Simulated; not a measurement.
# PdTe4SnRb2, r2SCAN with spin-orbit coupling: a self-consistent calculation at fixed positions

Program: an electronic-structure code (development build), plane waves with its own PAW datasets. The cell is a known structure type with other elements put in, at an estimated volume. It was generated, and needn't be a real material.

## Input

Lengths are in Å, energies in eV and positions fractional. Keys for the starting density, mixing and convergence are left out.

```yaml
crystal:
  lattice:
    - [-4.299821, 4.299821, 3.606729]
    - [4.299821, -4.299821, 3.606729]
    - [4.299821, 4.299821, -3.606729]
  atoms:
    - { symbol: Pd, position: [0.0, 0.0, 0.0] }
    - { symbol: Te, position: [0.4297, 0.4297, 0.3422] }
    - { symbol: Te, position: [0.5703, 0.9125, 0.0] }
    - { symbol: Te, position: [0.0875, 0.0875, 0.6578] }
    - { symbol: Te, position: [0.9125, 0.5703, 0.0] }
    - { symbol: Sn, position: [0.5, 0.5, 0.0] }
    - { symbol: Rb, position: [0.0, 0.5, 0.5] }
    - { symbol: Rb, position: [0.5, 0.0, 0.5] }
kpoints:
  mp_grid: { grid: [3, 3, 3], shift: [0.5, 0.5, 0.5] }
magnetization:
  noncollinear: true
  spin_orbit: true
scf:
  occupations: { method: cold, width: 0.0329 }
hamiltonian:
  pseudopotentials: { kind: paw_fr }
  xc: r2scan
basis:
  ecutwfc: 500
```

## Result

- Free energy: -47492.8902 eV per cell, -5936.6113 eV per atom (its zero depends on the PAW datasets)
- Energy extrapolated to zero smearing: -47492.8897 eV per cell
- Valence electrons: 114
- k-points at the start of the run: 6
- Spin: spinor wavefunctions, with every site's spin moment under 0.01 μB

Electrons near each atom are the smooth valence density's integral over a sphere (radii in Å: Pd 1.40, Te 1.40, Sn 1.40, Rb 1.40). The spheres may overlap, only waves up to 11 Å⁻¹ are summed, and the values aren't ionic charges.

| Atom | Electrons |
|---|---|
| Pd 1 | 17.12 |
| Te 2 | 14.15 |
| Te 3 | 14.15 |
| Te 4 | 14.15 |
| Te 5 | 14.15 |
| Sn 6 | 12.31 |
| Rb 7 | 7.48 |
| Rb 8 | 7.48 |

Long-wave Fourier components of the smooth valence density, as its integral over the cell times exp(-iG·r), in electrons:

| h k l | d, Å | Re | Im |
|---|---|---|---|
| 0 0 1 | 6.081 | 26.2 | 0.00 |
| 1 -1 0 | 6.081 | 26.2 | 0.00 |
| 1 0 -1 | 5.527 | 2.85 | 0.00 |
| 0 1 0 | 5.527 | 2.85 | 0.00 |
| 0 1 -1 | 5.527 | 2.85 | 0.00 |
| 1 0 0 | 5.527 | 2.85 | 0.00 |
| 1 -1 -1 | 4.300 | 10.1 | 0.00 |
| 1 -1 1 | 4.300 | 10.1 | 0.00 |
| 1 1 -1 | 3.607 | -10.6 | 0.00 |
| 2 -1 0 | 3.394 | 4.38 | -30.6 |
| 2 -1 -1 | 3.394 | 4.38 | -30.6 |
| 0 1 1 | 3.394 | 4.38 | 30.6 |
| 0 1 -2 | 3.394 | 4.38 | 30.6 |
| 1 0 1 | 3.394 | 4.38 | 30.6 |

A later search on this cell and these settings reached a lower state, so the state above isn't the ground state.
